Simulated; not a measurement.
# Si2Ir2, PBE: a self-consistent calculation at fixed positions

Program: an electronic-structure code (development build), plane waves with its own PAW datasets. The cell is a known structure type with other elements put in, then strained and with its atoms displaced. It was generated, and needn't be a real material.

## Input

Lengths are in Å, energies in eV and positions fractional. Keys for the starting density, mixing and convergence are left out.

```yaml
crystal:
  lattice:
    - [3.555772, -0.072115, 0.018001]
    - [-1.84034, 2.96333, 0.007543]
    - [0.025092, 0.026627, 4.965801]
  atoms:
    - { symbol: Si, position: [0.315349, 0.66385, 0.243973] }
    - { symbol: Si, position: [0.665437, 0.319339, 0.767125] }
    - { symbol: Ir, position: [0.005977, 0.018224, 0.992756] }
    - { symbol: Ir, position: [0.995521, 0.014854, 0.487687] }
kpoints:
  mp_grid: { grid: [6, 6, 4], shift: [0.0, 0.5, 0.5] }
magnetization:
  spin_polarized: false
scf:
  occupations: { method: fermi_dirac }
  lower_state_search: "off"
hamiltonian:
  pseudopotentials: { kind: paw }
  xc: pbe
basis:
  ecutwfc: 420
```

## Result

- Free energy: -25142.4666 eV per cell, -6285.6167 eV per atom (its zero depends on the PAW datasets)
- Energy extrapolated to zero smearing: -25142.4472 eV per cell
- Valence electrons: 42
- k-points at the start of the run: 72
- Spin: not polarised

Electrons near each atom are the smooth valence density's integral over a sphere (radii in Å: Si 1.40, Ir 1.40). The spheres may overlap, only waves up to 11 Å⁻¹ are summed, and the values aren't ionic charges.

| Atom | Electrons |
|---|---|
| Si 1 | 4.58 |
| Si 2 | 4.48 |
| Ir 3 | 17.01 |
| Ir 4 | 16.81 |

Long-wave Fourier components of the smooth valence density, as the integral over the cell of the density times exp(-iG·r), in electrons:

| h k l | d, Å | Re | Im |
|---|---|---|---|
| 0 0 1 | 4.965 | 0.39 | -0.46 |
| 1 -1 0 | 3.095 | 19.1 | 2.06 |
| 1 0 0 | 2.982 | 18.9 | -0.18 |
| 0 1 0 | 2.925 | 18.4 | -2.11 |
| 1 -1 1 | 2.630 | 1.15 | -0.72 |
| 1 -1 -1 | 2.623 | -1.11 | -0.17 |
| 1 0 1 | 2.573 | -1.07 | -0.85 |
| 1 0 -1 | 2.540 | 0.96 | -0.17 |
| 0 1 1 | 2.533 | 0.94 | -0.42 |
| 0 1 -1 | 2.508 | -0.95 | -0.04 |
| 0 0 2 | 2.483 | 14.9 | 2.13 |
| 1 -1 2 | 1.940 | 10.4 | 2.37 |
| 1 -1 -2 | 1.934 | 10.6 | -0.27 |
| 1 0 2 | 1.922 | 10.4 | 1.23 |

This state isn't known to be the ground state.
